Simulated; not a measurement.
# Au2SbTl, r2SCAN: a self-consistent calculation at fixed positions

Program: an electronic-structure code (development build), plane waves with its own PAW datasets. The cell is disordered. It was generated, and needn't be a real material.

## Input

Lengths are in Å, energies in eV and positions fractional. Keys for the starting density, mixing and convergence are left out.

```yaml
crystal:
  lattice:
    - [5.757555, 0.141033, -0.235633]
    - [-0.463003, 4.25394, -0.412812]
    - [0.507528, -0.276371, 4.223645]
  atoms:
    - { symbol: Au, position: [0.751165, 0.876861, 0.200495] }
    - { symbol: Au, position: [0.245334, 0.767121, 0.181055] }
    - { symbol: Sb, position: [0.025726, 0.227598, 0.734448] }
    - { symbol: Tl, position: [0.541409, 0.426651, 0.634864] }
kpoints:
  mp_grid: { grid: [3, 4, 4], shift: [0.5, 0.5, 0.0] }
magnetization:
  spin_polarized: false
scf:
  occupations: { method: fermi_dirac, width: 0.0546 }
  lower_state_search: "off"
hamiltonian:
  pseudopotentials: { kind: paw }
  xc: r2scan
basis:
  ecutwfc: 500
```

## Result

- Free energy: -44283.9846 eV per cell, -11070.9961 eV per atom (its zero depends on the PAW datasets)
- Energy extrapolated to zero smearing: -44283.9714 eV per cell
- Valence electrons: 66
- k-points at the start of the run: 24
- Spin: not polarised

Electrons near each atom are the smooth valence density's integral over a sphere (radii in Å: Au 1.40, Sb 1.40, Tl 1.40). The spheres may overlap, only waves up to 11 Å⁻¹ are summed, and the values aren't ionic charges.

| Atom | Electrons |
|---|---|
| Au 1 | 17.77 |
| Au 2 | 17.72 |
| Sb 3 | 12.93 |
| Tl 4 | 11.26 |

Long-wave Fourier components of the smooth valence density, as its integral over the cell times exp(-iG·r), in electrons:

| h k l | d, Å | Re | Im |
|---|---|---|---|
| 1 0 0 | 5.734 | 2.73 | 0.72 |
| 0 1 0 | 4.225 | 5.46 | 9.90 |
| 0 0 1 | 4.191 | 3.54 | -9.46 |
| 1 -1 0 | 3.517 | 5.15 | 11.8 |
| 1 0 1 | 3.492 | 4.99 | 0.80 |
| 1 1 0 | 3.297 | 11.1 | 0.18 |
| 1 0 -1 | 3.284 | 3.49 | -6.01 |
| 0 1 -1 | 3.260 | -23.8 | 24.6 |
| 1 -1 1 | 2.967 | -4.47 | 13.2 |
| 2 0 0 | 2.867 | -8.81 | -6.43 |
| 0 1 1 | 2.754 | 33.5 | -2.01 |
| 1 1 -1 | 2.717 | -15.5 | 0.24 |
| 1 -1 -1 | 2.484 | -5.87 | -4.21 |
| 1 1 1 | 2.481 | 11.0 | 3.32 |

This state isn't known to be the ground state.
